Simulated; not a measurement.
# Cu2B4S8, a composed functional: a self-consistent calculation at fixed positions

Program: an electronic-structure code (development build), plane waves with its own PAW datasets. The cell is a known structure type with other elements put in, at an estimated volume. It was generated, and needn't be a real material.

## Input

Lengths are in Å, energies in eV and positions fractional. Keys for the starting density, mixing and convergence are left out.

```yaml
crystal:
  lattice:
    - [0.0, 4.752067, 4.752067]
    - [4.752067, 0.0, 4.752067]
    - [4.752067, 4.752067, 0.0]
  atoms:
    - { symbol: Cu, position: [0.0, 0.0, 0.0] }
    - { symbol: Cu, position: [0.25, 0.25, 0.25] }
    - { symbol: B, position: [0.625, 0.625, 0.625] }
    - { symbol: B, position: [0.125, 0.625, 0.625] }
    - { symbol: B, position: [0.625, 0.625, 0.125] }
    - { symbol: B, position: [0.625, 0.125, 0.625] }
    - { symbol: S, position: [0.385, 0.385, 0.385] }
    - { symbol: S, position: [0.405, 0.865, 0.865] }
    - { symbol: S, position: [0.385, 0.385, 0.845] }
    - { symbol: S, position: [0.865, 0.405, 0.865] }
    - { symbol: S, position: [0.845, 0.385, 0.385] }
    - { symbol: S, position: [0.865, 0.865, 0.865] }
    - { symbol: S, position: [0.385, 0.845, 0.385] }
    - { symbol: S, position: [0.865, 0.865, 0.405] }
kpoints:
  mp_grid: { grid: [4, 4, 4], shift: [0.0, 0.0, 0.0] }
magnetization:
  spin_polarized: false
scf:
  occupations: { method: fermi_dirac }
  lower_state_search: "off"
hamiltonian:
  pseudopotentials: { kind: paw }
  xc: { exchange: rpw86, correlation: lyp }
basis:
  ecutwfc: 420
```

## Result

- Free energy: -21275.0689 eV per cell, -1519.6478 eV per atom (its zero depends on the PAW datasets)
- Energy extrapolated to zero smearing: -21274.9592 eV per cell
- Valence electrons: 98
- k-points at the start of the run: 8
- Spin: not polarised

Electrons near each atom are the smooth valence density's integral over a sphere (radii in Å: Cu 1.40, B 1.15, S 1.32). The spheres may overlap, only waves up to 11 Å⁻¹ are summed, and the values aren't ionic charges.

| Atom | Electrons |
|---|---|
| Cu 1 | 19.00 |
| Cu 2 | 19.00 |
| B 3 | 2.44 |
| B 4 | 2.44 |
| B 5 | 2.44 |
| B 6 | 2.44 |
| S 7 | 5.35 |
| S 8 | 5.35 |
| S 9 | 5.35 |
| S 10 | 5.35 |
| S 11 | 5.35 |
| S 12 | 5.35 |
| S 13 | 5.35 |
| S 14 | 5.35 |

Long-wave Fourier components of the smooth valence density, as its integral over the cell times exp(-iG·r), in electrons:

| h k l | d, Å | Re | Im |
|---|---|---|---|
| 0 0 1 | 5.487 | 11.6 | -11.6 |
| 0 1 0 | 5.487 | 11.6 | -11.6 |
| 1 0 0 | 5.487 | 11.6 | -11.6 |
| 1 1 1 | 5.487 | 11.6 | 11.6 |
| 0 1 -1 | 3.360 | 30.8 | 0.00 |
| 1 0 -1 | 3.360 | 30.8 | 0.00 |
| 1 1 2 | 3.360 | 30.8 | 0.00 |
| 1 2 1 | 3.360 | 30.8 | 0.00 |
| 1 -1 0 | 3.360 | 30.8 | 0.00 |
| 2 1 1 | 3.360 | 30.8 | 0.00 |
| 0 1 2 | 2.866 | 15.5 | 15.5 |
| 0 2 1 | 2.866 | 15.5 | 15.5 |
| 1 0 2 | 2.866 | 15.5 | 15.5 |
| 1 1 -1 | 2.866 | 15.5 | -15.5 |

This state isn't known to be the ground state.
